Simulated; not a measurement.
# Ag4Si4, RPBE: a self-consistent calculation at fixed positions

Program: an electronic-structure code (development build), plane waves with its own PAW datasets. The cell is a known structure type with other elements put in, at an estimated volume, with no exact symmetry. It was generated, and needn't be a real material.

## Input

Lengths are in Å, energies in eV and positions fractional. Keys for the starting density, mixing and convergence are left out.

```yaml
crystal:
  lattice:
    - [4.8965651, -0.00176803, 0.13948202]
    - [-0.00176803, 4.95262281, 0.09233223]
    - [0.13948202, 0.09233223, 5.03416946]
  atoms:
    - { symbol: Ag, position: [0.160935, 0.166775, 0.09712] }
    - { symbol: Ag, position: [0.361706, 0.833503, 0.603676] }
    - { symbol: Ag, position: [0.582411, 0.336767, 0.845505] }
    - { symbol: Ag, position: [0.804925, 0.630436, 0.317551] }
    - { symbol: Si, position: [0.822767, 0.911034, 0.86091] }
    - { symbol: Si, position: [0.681549, 0.222423, 0.32749] }
    - { symbol: Si, position: [0.321091, 0.651988, 0.163384] }
    - { symbol: Si, position: [0.171607, 0.305776, 0.61768] }
kpoints:
  mp_grid: { grid: [4, 4, 4], shift: [0.5, 0.5, 0.0] }
magnetization:
  spin_polarized: false
scf:
  occupations: { method: cold, width: 0.1766 }
  lower_state_search: "off"
hamiltonian:
  pseudopotentials: { kind: paw }
  xc: rpbe
basis:
  ecutwfc: 420
```

## Result

- Free energy: -32942.9346 eV per cell, -4117.8668 eV per atom (its zero depends on the PAW datasets)
- Energy extrapolated to zero smearing: -32942.9306 eV per cell
- Valence electrons: 92
- k-points at the start of the run: 32
- Spin: not polarised

Electrons near each atom are the smooth valence density's integral over a sphere (radii in Å: Ag 1.40, Si 1.40). The spheres may overlap, only waves up to 11 Å⁻¹ are summed, and the values aren't ionic charges.

| Atom | Electrons |
|---|---|
| Ag 1 | 18.49 |
| Ag 2 | 18.31 |
| Ag 3 | 18.52 |
| Ag 4 | 18.50 |
| Si 5 | 3.35 |
| Si 6 | 3.77 |
| Si 7 | 3.47 |
| Si 8 | 3.47 |

Long-wave Fourier components of the smooth valence density, as its integral over the cell times exp(-iG·r), in electrons:

| h k l | d, Å | Re | Im |
|---|---|---|---|
| 0 0 1 | 5.026 | 2.74 | -1.60 |
| 0 1 0 | 4.950 | -2.97 | -3.45 |
| 1 0 0 | 4.891 | -10.2 | -2.76 |
| 1 0 1 | 3.608 | 10.3 | -24.2 |
| 0 1 1 | 3.594 | 5.67 | -23.4 |
| 1 -1 0 | 3.483 | 6.98 | -20.3 |
| 1 1 0 | 3.475 | -1.35 | -21.6 |
| 0 1 -1 | 3.463 | -4.29 | -31.4 |
| 1 0 -1 | 3.410 | -1.52 | 19.3 |
| 1 1 1 | 2.951 | -5.32 | 29.3 |
| 1 -1 1 | 2.882 | 16.5 | -20.3 |
| 1 -1 -1 | 2.844 | 18.7 | 13.4 |
| 1 1 -1 | 2.774 | 11.5 | -16.2 |
| 0 0 2 | 2.513 | -5.03 | -2.43 |

This state isn't known to be the ground state.
